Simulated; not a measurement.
# PbHfO3Tl4C4, r2SCAN: a self-consistent calculation at fixed positions

Program: an electronic-structure code (development build), plane waves with its own PAW datasets. The cell is a stack of two films. It was generated, and needn't be a real material.

## Input

Lengths are in Å, energies in eV and positions fractional. Keys for the starting density, mixing and convergence are left out.

```yaml
crystal:
  lattice:
    - [4.057273, -0.04698, -0.050333]
    - [-0.04698, 4.004449, 0.001841]
    - [-0.256285, 0.009373, 20.915842]
  atoms:
    - { symbol: Pb, position: [0.687888, 0.46973, 0.047521] }
    - { symbol: Hf, position: [0.157815, 0.882678, 0.14377] }
    - { symbol: O, position: [0.668115, 0.933809, 0.151623] }
    - { symbol: O, position: [0.235934, 0.431913, 0.145548] }
    - { symbol: O, position: [0.223247, 0.9854, 0.051293] }
    - { symbol: Tl, position: [0.63949, 0.7163, 0.355312] }
    - { symbol: Tl, position: [0.703661, 0.738773, 0.544688] }
    - { symbol: Tl, position: [0.669386, 0.686334, 0.746858] }
    - { symbol: Tl, position: [0.645736, 0.698152, 0.934845] }
    - { symbol: C, position: [0.215311, 0.234621, 0.252655] }
    - { symbol: C, position: [0.171736, 0.244849, 0.456708] }
    - { symbol: C, position: [0.15102, 0.229738, 0.632712] }
    - { symbol: C, position: [0.158714, 0.165539, 0.829093] }
kpoints:
  mp_grid: { grid: [5, 5, 1], shift: [0.5, 0.5, 0.5] }
magnetization:
  spin_polarized: false
scf:
  occupations: { method: fermi_dirac }
  lower_state_search: "off"
hamiltonian:
  pseudopotentials: { kind: paw }
  xc: r2scan
basis:
  ecutwfc: 500
```

## Result

- Free energy: -76174.3890 eV per cell, -5859.5684 eV per atom (its zero depends on the PAW datasets)
- Energy extrapolated to zero smearing: -76174.1888 eV per cell
- Valence electrons: 126
- k-points at the start of the run: 13
- Spin: not polarised

Electrons near each atom are the smooth valence density's integral over a sphere (radii in Å: Pb 1.40, Hf 1.40, O 0.95, Tl 1.40, C 1.06). The spheres may overlap, only waves up to 11 Å⁻¹ are summed, and the values aren't ionic charges.

| Atom | Electrons |
|---|---|
| Pb 1 | 11.89 |
| Hf 2 | 24.74 |
| O 3 | 5.72 |
| O 4 | 5.78 |
| O 5 | 5.62 |
| Tl 6 | 11.08 |
| Tl 7 | 11.07 |
| Tl 8 | 11.08 |
| Tl 9 | 11.26 |
| C 10 | 2.94 |
| C 11 | 2.93 |
| C 12 | 2.91 |
| C 13 | 2.94 |

Long-wave Fourier components of the smooth valence density, as its integral over the cell times exp(-iG·r), in electrons:

| h k l | d, Å | Re | Im |
|---|---|---|---|
| 0 0 1 | 20.911 | 28.5 | -23.0 |
| 0 0 2 | 10.456 | 6.70 | -31.2 |
| 0 0 3 | 6.970 | -17.4 | -21.9 |
| 0 0 4 | 5.228 | -18.2 | -1.93 |
| 0 0 5 | 4.182 | -6.49 | 40.1 |
| 1 0 0 | 4.056 | -6.50 | 6.10 |
| 0 1 0 | 4.004 | 4.42 | 35.1 |
| 1 0 -1 | 4.000 | 22.1 | -3.48 |
| 1 0 1 | 3.963 | -17.2 | -17.8 |
| 0 1 1 | 3.933 | 8.84 | -8.39 |
| 0 1 -1 | 3.932 | 0.92 | 17.0 |
| 1 0 -2 | 3.813 | 16.0 | 25.5 |
| 1 0 2 | 3.750 | -24.9 | -3.24 |
| 0 1 2 | 3.740 | -2.66 | -14.1 |

This state isn't known to be the ground state.
